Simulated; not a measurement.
# H4Nb2N2, a composed functional: a self-consistent calculation at fixed positions

Program: an electronic-structure code (development build), plane waves with its own PAW datasets. The cell is a known structure type with other elements put in, at an estimated volume. It was generated, and needn't be a real material.

## Input

Lengths are in Å, energies in eV and positions fractional. Keys for the starting density, mixing and convergence are left out.

```yaml
crystal:
  lattice:
    - [3.976471, 0.0, 0.0]
    - [0.0, 3.385116, 0.0]
    - [-0.545286, 0.0, 5.368271]
  atoms:
    - { symbol: H, position: [0.29, 0.04, 0.88] }
    - { symbol: H, position: [0.71, 0.54, 0.12] }
    - { symbol: H, position: [0.71, 0.96, 0.12] }
    - { symbol: H, position: [0.29, 0.46, 0.88] }
    - { symbol: Nb, position: [0.228, 0.25, 0.295] }
    - { symbol: Nb, position: [0.772, 0.75, 0.705] }
    - { symbol: "N", position: [0.289, 0.25, 0.778] }
    - { symbol: "N", position: [0.711, 0.75, 0.222] }
kpoints:
  mp_grid: { grid: [5, 5, 4], shift: [0.0, 0.0, 0.0] }
magnetization:
  spin_polarized: false
scf:
  occupations: { method: methfessel_paxton, width: 0.0628 }
  lower_state_search: "off"
hamiltonian:
  pseudopotentials: { kind: paw }
  xc: { exchange: r2scan, correlation: pbe }
basis:
  ecutwfc: 500
```

## Result

- Free energy: -9952.1917 eV per cell, -1244.0240 eV per atom (its zero depends on the PAW datasets)
- Energy extrapolated to zero smearing: -9952.1915 eV per cell
- Valence electrons: 40
- k-points at the start of the run: 33
- Spin: not polarised

Electrons near each atom are the smooth valence density's integral over a sphere (radii in Å: H 0.66, Nb 1.40, N 1.02). The spheres may overlap, only waves up to 11 Å⁻¹ are summed, and the values aren't ionic charges.

| Atom | Electrons |
|---|---|
| H 1 | 1.26 |
| H 2 | 1.26 |
| H 3 | 1.26 |
| H 4 | 1.26 |
| Nb 5 | 11.04 |
| Nb 6 | 11.04 |
| N 7 | 5.51 |
| N 8 | 5.51 |

Long-wave Fourier components of the smooth valence density, as its integral over the cell times exp(-iG·r), in electrons:

| h k l | d, Å | Re | Im |
|---|---|---|---|
| 0 0 1 | 5.368 | -1.92 | 0.00 |
| 1 0 0 | 3.956 | -0.23 | 0.00 |
| 1 0 -1 | 3.350 | 4.44 | 0.00 |
| 1 0 1 | 3.041 | -6.10 | 0.00 |
| 0 1 1 | 2.863 | -5.14 | 0.00 |
| 0 1 -1 | 2.863 | 5.14 | 0.00 |
| 0 0 2 | 2.684 | -15.7 | 0.00 |
| 1 1 0 | 2.572 | -17.3 | 0.00 |
| 1 -1 0 | 2.572 | 17.3 | 0.00 |
| 1 1 -1 | 2.381 | 4.19 | 0.00 |
| 1 -1 -1 | 2.381 | -4.19 | 0.00 |
| 1 0 -2 | 2.333 | -8.74 | 0.00 |
| 1 1 1 | 2.262 | -1.25 | 0.00 |
| 1 -1 1 | 2.262 | 1.25 | 0.00 |

This state isn't known to be the ground state.
